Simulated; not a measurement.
# Os2Se2Rb2, PBEsol with spin-orbit coupling: a self-consistent calculation at fixed positions

Program: an electronic-structure code (development build), plane waves with its own PAW datasets. The cell is a known structure type with other elements put in, then strained and with its atoms displaced. It was generated, and needn't be a real material.

## Input

Lengths are in Å, energies in eV and positions fractional. Keys for the starting density, mixing and convergence are left out.

```yaml
crystal:
  lattice:
    - [4.550708, -0.02204, 0.008845]
    - [-0.02204, 4.570781, -0.000955]
    - [0.014853, -0.001604, 7.578006]
  atoms:
    - { symbol: Os, position: [0.01039, 0.018586, 0.000623], spin: 2, spin_axis: [0.00196, -0.00021, 1.0] }
    - { symbol: Os, position: [0.494057, 0.482824, 0.996593], spin: -2, spin_axis: [0.00196, -0.00021, 1.0] }
    - { symbol: Se, position: [0.975394, 0.522306, 0.218086] }
    - { symbol: Se, position: [0.523009, 0.01457, 0.775414] }
    - { symbol: Rb, position: [0.999389, 0.490115, 0.655871] }
    - { symbol: Rb, position: [0.498004, 0.992976, 0.342419] }
kpoints:
  mp_grid: { grid: [4, 4, 3], shift: [0.5, 0.5, 0.0] }
magnetization:
  noncollinear: true
  spin_orbit: true
scf:
  occupations: { method: methfessel_paxton, width: 0.011 }
hamiltonian:
  pseudopotentials: { kind: paw_fr }
  xc: pbesol
basis:
  ecutwfc: 420
```

## Result

- Free energy: -39839.2488 eV per cell, -6639.8748 eV per atom (its zero depends on the PAW datasets)
- Energy extrapolated to zero smearing: -39839.2488 eV per cell
- Valence electrons: 82
- k-points at the start of the run: 48
- Spin: spinor wavefunctions
- Total spin moment of the cell: about (-0.1, 0.0, 0.2) μB

Electrons near each atom are the smooth valence density's integral over a sphere (radii in Å: Os 1.40, Se 1.40, Rb 1.40). The spheres may overlap, only waves up to 11 Å⁻¹ are summed, and the values aren't ionic charges. The spin moments are the program's own, under a smooth weight round each atom that overlaps its neighbours', so an atom can show some of a neighbour's spin and they needn't add up to the total.

| Atom | Electrons | Spin moment (x, y, z), μB |
|---|---|---|
| Os 1 | 14.36 | -0.05, 0.00, 0.07 |
| Os 2 | 14.37 | -0.05, 0.00, 0.05 |
| Se 3 | 14.92 | 0.00, 0.00, 0.00 |
| Se 4 | 14.92 | 0.00, 0.00, 0.00 |
| Rb 5 | 7.52 | 0.00, 0.00, 0.00 |
| Rb 6 | 7.52 | 0.00, 0.00, 0.00 |

Long-wave Fourier components of the smooth valence density, as its integral over the cell times exp(-iG·r), in electrons:

| h k l | d, Å | Re | Im |
|---|---|---|---|
| 0 0 1 | 7.578 | 26.0 | 0.32 |
| 0 1 0 | 4.571 | 0.07 | -2.26 |
| 1 0 0 | 4.551 | -0.04 | 2.66 |
| 0 1 -1 | 3.914 | -3.79 | -17.4 |
| 0 1 1 | 3.913 | 2.90 | 12.7 |
| 1 0 1 | 3.908 | 0.47 | -16.0 |
| 1 0 -1 | 3.894 | 0.39 | 14.9 |
| 0 0 2 | 3.789 | -5.36 | -0.61 |
| 1 -1 0 | 3.240 | -12.0 | -2.50 |
| 1 1 0 | 3.209 | -12.3 | 1.60 |
| 1 -1 1 | 2.983 | 15.1 | -1.25 |
| 1 -1 -1 | 2.976 | 22.5 | -0.57 |
| 1 1 1 | 2.958 | 15.7 | 0.72 |
| 1 1 -1 | 2.953 | 21.0 | -0.08 |

This state isn't known to be the ground state.
